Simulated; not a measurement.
# Mg2Sn2Tb, PBE: a self-consistent calculation at fixed positions

Program: an electronic-structure code (development build), plane waves with its own PAW datasets. The cell is a known structure type with other elements put in, then strained and with its atoms displaced. It was generated, and needn't be a real material.

## Input

Lengths are in Å, energies in eV and positions fractional. Keys for the starting density, mixing and convergence are left out.

```yaml
crystal:
  lattice:
    - [2.332169, 4.043232, -0.007921]
    - [-2.334633, 4.044655, -0.011958]
    - [0.006555, -0.018634, 7.584433]
  atoms:
    - { symbol: Mg, position: [0.268212, 0.379205, 0.642616] }
    - { symbol: Mg, position: [0.673931, 0.661253, 0.378327] }
    - { symbol: Sn, position: [0.312796, 0.312907, 0.194537] }
    - { symbol: Sn, position: [0.696567, 0.651465, 0.733768] }
    - { symbol: Tb, position: [0.914694, 0.083106, 0.996646] }
kpoints:
  mp_grid: { grid: [5, 5, 3], shift: [0.5, 0.5, 0.5] }
magnetization:
  spin_polarized: false
scf:
  occupations: { method: fermi_dirac }
  lower_state_search: "off"
hamiltonian:
  pseudopotentials: { kind: paw }
  xc: pbe
basis:
  ecutwfc: 420
```

## Result

- Free energy: -25835.2930 eV per cell, -5167.0586 eV per atom (its zero depends on the PAW datasets)
- Energy extrapolated to zero smearing: -25834.8603 eV per cell
- Valence electrons: 67
- k-points at the start of the run: 38
- Spin: not polarised

Electrons near each atom are the smooth valence density's integral over a sphere (radii in Å: Mg 1.40, Sn 1.40, Tb 1.40). The spheres may overlap, only waves up to 11 Å⁻¹ are summed, and the values aren't ionic charges.

| Atom | Electrons |
|---|---|
| Mg 1 | 9.01 |
| Mg 2 | 8.89 |
| Sn 3 | 12.36 |
| Sn 4 | 12.47 |
| Tb 5 | 16.85 |

Long-wave Fourier components of the smooth valence density, as its integral over the cell times exp(-iG·r), in electrons:

| h k l | d, Å | Re | Im |
|---|---|---|---|
| 0 0 1 | 7.584 | 7.81 | 1.90 |
| 1 1 0 | 4.044 | -7.87 | -1.42 |
| 0 1 0 | 4.043 | -7.67 | -6.83 |
| 1 0 0 | 4.041 | 0.25 | 6.62 |
| 0 0 2 | 3.792 | -4.92 | -7.56 |
| 1 1 -1 | 3.576 | 12.4 | 3.99 |
| 0 1 -1 | 3.574 | 24.0 | -8.34 |
| 1 0 -1 | 3.568 | 19.8 | 0.35 |
| 1 0 1 | 3.565 | 6.78 | 4.95 |
| 0 1 1 | 3.562 | 9.87 | -15.0 |
| 1 1 1 | 3.561 | 21.5 | 4.33 |
| 1 1 -2 | 2.773 | 6.70 | -4.68 |
| 0 1 -2 | 2.771 | 30.3 | -9.18 |
| 1 0 -2 | 2.767 | 29.9 | 5.24 |

This state isn't known to be the ground state.
